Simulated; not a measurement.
# KIr4O8, r2SCAN: a self-consistent calculation at fixed positions

Program: an electronic-structure code (development build), plane waves with its own PAW datasets. The cell matches entry 4338122 of the Crystallography Open Database, at 1.013 times its volume per atom.

## Input

Lengths are in Å, energies in eV and positions fractional. Keys for the starting density, mixing and convergence are left out.

```yaml
crystal:
  lattice:
    - [0.0, 0.0, 3.162836]
    - [5.045715, -5.045715, 1.581418]
    - [5.045715, 5.045715, -1.581418]
  atoms:
    - { symbol: K, position: [0.5, 0.0, 0.0] }
    - { symbol: Ir, position: [0.1664, 0.18473, 0.51753] }
    - { symbol: Ir, position: [0.35113, 0.48247, 0.18472] }
    - { symbol: Ir, position: [0.8336, 0.81527, 0.48247] }
    - { symbol: Ir, position: [0.64887, 0.51753, 0.81528] }
    - { symbol: O, position: [0.5451, 0.2951, 0.3853] }
    - { symbol: O, position: [0.8402, 0.6147, 0.2951] }
    - { symbol: O, position: [0.4549, 0.7049, 0.6147] }
    - { symbol: O, position: [0.1598, 0.3853, 0.7049] }
    - { symbol: O, position: [0.7968, 0.0516, 0.6452] }
    - { symbol: O, position: [0.8484, 0.3548, 0.0516] }
    - { symbol: O, position: [0.2032, 0.9484, 0.3548] }
    - { symbol: O, position: [0.1516, 0.6452, 0.9484] }
kpoints:
  mp_grid: { grid: [6, 3, 3], shift: [0.0, 0.5, 0.5] }
magnetization:
  spin_polarized: false
scf:
  occupations: { method: fermi_dirac, width: 0.1441 }
  lower_state_search: "off"
hamiltonian:
  pseudopotentials: { kind: paw }
  xc: r2scan
basis:
  ecutwfc: 500
```

## Result

- Free energy: -53878.4535 eV per cell, -4144.4964 eV per atom (its zero depends on the PAW datasets)
- Energy extrapolated to zero smearing: -53878.2188 eV per cell
- Valence electrons: 125
- k-points at the start of the run: 28
- Spin: not polarised

Electrons near each atom are the smooth valence density's integral over a sphere (radii in Å: K 1.40, Ir 1.40, O 0.95). The spheres may overlap, only waves up to 11 Å⁻¹ are summed, and the values aren't ionic charges.

| Atom | Electrons |
|---|---|
| K 1 | 7.81 |
| Ir 2 | 16.42 |
| Ir 3 | 16.42 |
| Ir 4 | 16.42 |
| Ir 5 | 16.42 |
| O 6 | 5.78 |
| O 7 | 5.78 |
| O 8 | 5.78 |
| O 9 | 5.78 |
| O 10 | 5.73 |
| O 11 | 5.73 |
| O 12 | 5.73 |
| O 13 | 5.73 |

Long-wave Fourier components of the smooth valence density, as its integral over the cell times exp(-iG·r), in electrons:

| h k l | d, Å | Re | Im |
|---|---|---|---|
| 0 0 1 | 7.136 | -18.2 | 0.00 |
| 0 1 0 | 7.136 | -18.2 | 0.00 |
| 0 1 1 | 5.046 | -22.7 | 0.00 |
| 0 1 -1 | 5.046 | -22.7 | 0.00 |
| 0 0 2 | 3.568 | 10.7 | 0.00 |
| 0 2 0 | 3.568 | 10.7 | 0.00 |
| 0 1 2 | 3.191 | 18.5 | 0.00 |
| 0 1 -2 | 3.191 | 33.6 | 0.00 |
| 0 2 1 | 3.191 | 33.6 | 0.00 |
| 0 2 -1 | 3.191 | 18.5 | 0.00 |
| 1 0 0 | 3.018 | -2.84 | 0.00 |
| 1 0 -1 | 3.018 | -2.84 | 0.00 |
| 1 1 0 | 3.018 | -2.84 | 0.00 |
| 1 1 -1 | 3.018 | -2.84 | 0.00 |

This state isn't known to be the ground state.
